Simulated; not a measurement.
# Br4Be2, PBEsol: a self-consistent calculation at fixed positions

Program: an electronic-structure code (development build), plane waves with its own PAW datasets. The cell is a known structure type with other elements put in, at an estimated volume. It was generated, and needn't be a real material.

## Input

Lengths are in Å, energies in eV and positions fractional. Keys for the starting density, mixing and convergence are left out.

```yaml
crystal:
  lattice:
    - [0.0, 0.0, 5.466438]
    - [5.527095, 0.0, 0.0]
    - [2.763547, 5.128119, -2.733219]
  atoms:
    - { symbol: Br, position: [0.11171, 0.09529, 0.22342], spin: 0.1667 }
    - { symbol: Br, position: [0.88829, 0.90471, 0.77658], spin: 0.1667 }
    - { symbol: Br, position: [0.38829, 0.31871, 0.77658], spin: 0.1667 }
    - { symbol: Br, position: [0.61171, 0.68129, 0.22342], spin: 0.1667 }
    - { symbol: Be, position: [0.25, 0.0, 0.0], spin: 0.1667 }
    - { symbol: Be, position: [0.75, 0.0, 0.0], spin: 0.1667 }
kpoints:
  mp_grid: { grid: [4, 4, 4], shift: [0.0, 0.0, 0.0] }
magnetization:
  spin_polarized: true
scf:
  occupations: { method: fermi_dirac, width: 0.021 }
hamiltonian:
  pseudopotentials: { kind: paw }
  xc: pbesol
basis:
  ecutwfc: 420
total_charge: -1.0
```

## Result

- Free energy: -11125.2623 eV per cell, -1854.2104 eV per atom (its zero depends on the PAW datasets)
- Energy extrapolated to zero smearing: -11125.2582 eV per cell
- Valence electrons: 33
- k-points at the start of the run: 18
- Spin: collinear, with every site's spin moment under 0.01 μB

Electrons near each atom are the smooth valence density's integral over a sphere (radii in Å: Br 1.40, Be 1.31). The spheres may overlap, only waves up to 11 Å⁻¹ are summed, and the values aren't ionic charges.

| Atom | Electrons |
|---|---|
| Br 1 | 6.27 |
| Br 2 | 6.27 |
| Br 3 | 6.27 |
| Br 4 | 6.27 |
| Be 5 | 2.63 |
| Be 6 | 2.63 |

Long-wave Fourier components of the smooth valence density, as its integral over the cell times exp(-iG·r), in electrons:

| h k l | d, Å | Re | Im |
|---|---|---|---|
| 0 0 1 | 5.128 | 5.97 | 0.00 |
| 0 1 0 | 4.866 | 6.43 | 0.00 |
| 0 1 1 | 4.866 | 6.43 | 0.00 |
| 1 1 -1 | 3.098 | 11.4 | 0.00 |
| 1 -1 0 | 3.098 | 11.4 | 0.00 |
| 1 1 1 | 3.098 | -11.4 | 0.00 |
| 1 -1 -2 | 3.098 | -11.4 | 0.00 |
| 0 1 -1 | 2.908 | -0.53 | 0.00 |
| 0 1 2 | 2.908 | -0.53 | 0.00 |
| 0 2 1 | 2.764 | -7.27 | 0.00 |
| 2 0 -1 | 2.733 | 8.81 | 0.00 |
| 0 0 2 | 2.564 | -6.87 | 0.00 |
| 0 2 0 | 2.433 | -0.54 | 0.00 |
| 0 2 2 | 2.433 | -0.54 | 0.00 |

This state isn't known to be the ground state.
